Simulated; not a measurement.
# Sb2Li6, PBE: a self-consistent calculation at fixed positions

Program: an electronic-structure code (development build), plane waves with its own PAW datasets. The cell is a known structure type with other elements put in, then strained and with its atoms displaced. It was generated, and needn't be a real material.

## Input

Lengths are in Å, energies in eV and positions fractional. Keys for the starting density, mixing and convergence are left out.

```yaml
crystal:
  lattice:
    - [2.326563, 4.091159, 0.011113]
    - [-2.379094, 4.121487, -0.043285]
    - [0.096842, -0.033068, 8.370246]
  atoms:
    - { symbol: Sb, position: [0.325524, 0.328137, 0.24984] }
    - { symbol: Sb, position: [0.663878, 0.670738, 0.752969] }
    - { symbol: Li, position: [0.003519, 0.99861, 0.249298] }
    - { symbol: Li, position: [0.002625, 0.004472, 0.753028] }
    - { symbol: Li, position: [0.328485, 0.334627, 0.598642] }
    - { symbol: Li, position: [0.666284, 0.669959, 0.091696] }
    - { symbol: Li, position: [0.331418, 0.343202, 0.901949] }
    - { symbol: Li, position: [0.68297, 0.660566, 0.401678] }
kpoints:
  mp_grid: { grid: [5, 5, 2], shift: [0.0, 0.5, 0.0] }
magnetization:
  spin_polarized: false
scf:
  occupations: { method: fermi_dirac }
  lower_state_search: "off"
hamiltonian:
  pseudopotentials: { kind: paw }
  xc: pbe
basis:
  ecutwfc: 420
```

## Result

- Free energy: -14202.1533 eV per cell, -1775.2692 eV per atom (its zero depends on the PAW datasets)
- Energy extrapolated to zero smearing: -14202.1525 eV per cell
- Valence electrons: 48
- k-points at the start of the run: 26
- Spin: not polarised

Electrons near each atom are the smooth valence density's integral over a sphere (radii in Å: Sb 1.40, Li 1.40). The spheres may overlap, only waves up to 11 Å⁻¹ are summed, and the values aren't ionic charges.

| Atom | Electrons |
|---|---|
| Sb 1 | 13.22 |
| Sb 2 | 13.23 |
| Li 3 | 2.72 |
| Li 4 | 2.72 |
| Li 5 | 2.58 |
| Li 6 | 2.60 |
| Li 7 | 2.60 |
| Li 8 | 2.58 |

Long-wave Fourier components of the smooth valence density, as its integral over the cell times exp(-iG·r), in electrons:

| h k l | d, Å | Re | Im |
|---|---|---|---|
| 0 0 1 | 8.368 | 0.41 | 0.08 |
| 0 0 2 | 4.184 | -23.9 | 0.53 |
| 1 1 0 | 4.106 | -12.1 | -0.46 |
| 0 1 0 | 4.105 | -10.8 | -0.02 |
| 1 0 0 | 4.060 | -10.5 | -0.40 |
| 0 1 -1 | 3.721 | 14.3 | 0.45 |
| 1 1 -1 | 3.697 | -13.6 | -0.91 |
| 1 0 1 | 3.676 | -14.3 | -0.58 |
| 1 1 1 | 3.675 | 13.7 | 0.54 |
| 0 1 1 | 3.651 | -14.3 | 0.14 |
| 1 0 -1 | 3.630 | 13.7 | 0.83 |
| 0 1 -2 | 2.966 | 3.70 | 0.50 |
| 1 1 -2 | 2.942 | 4.19 | 0.45 |
| 1 0 2 | 2.938 | 3.17 | 0.50 |

This state isn't known to be the ground state.
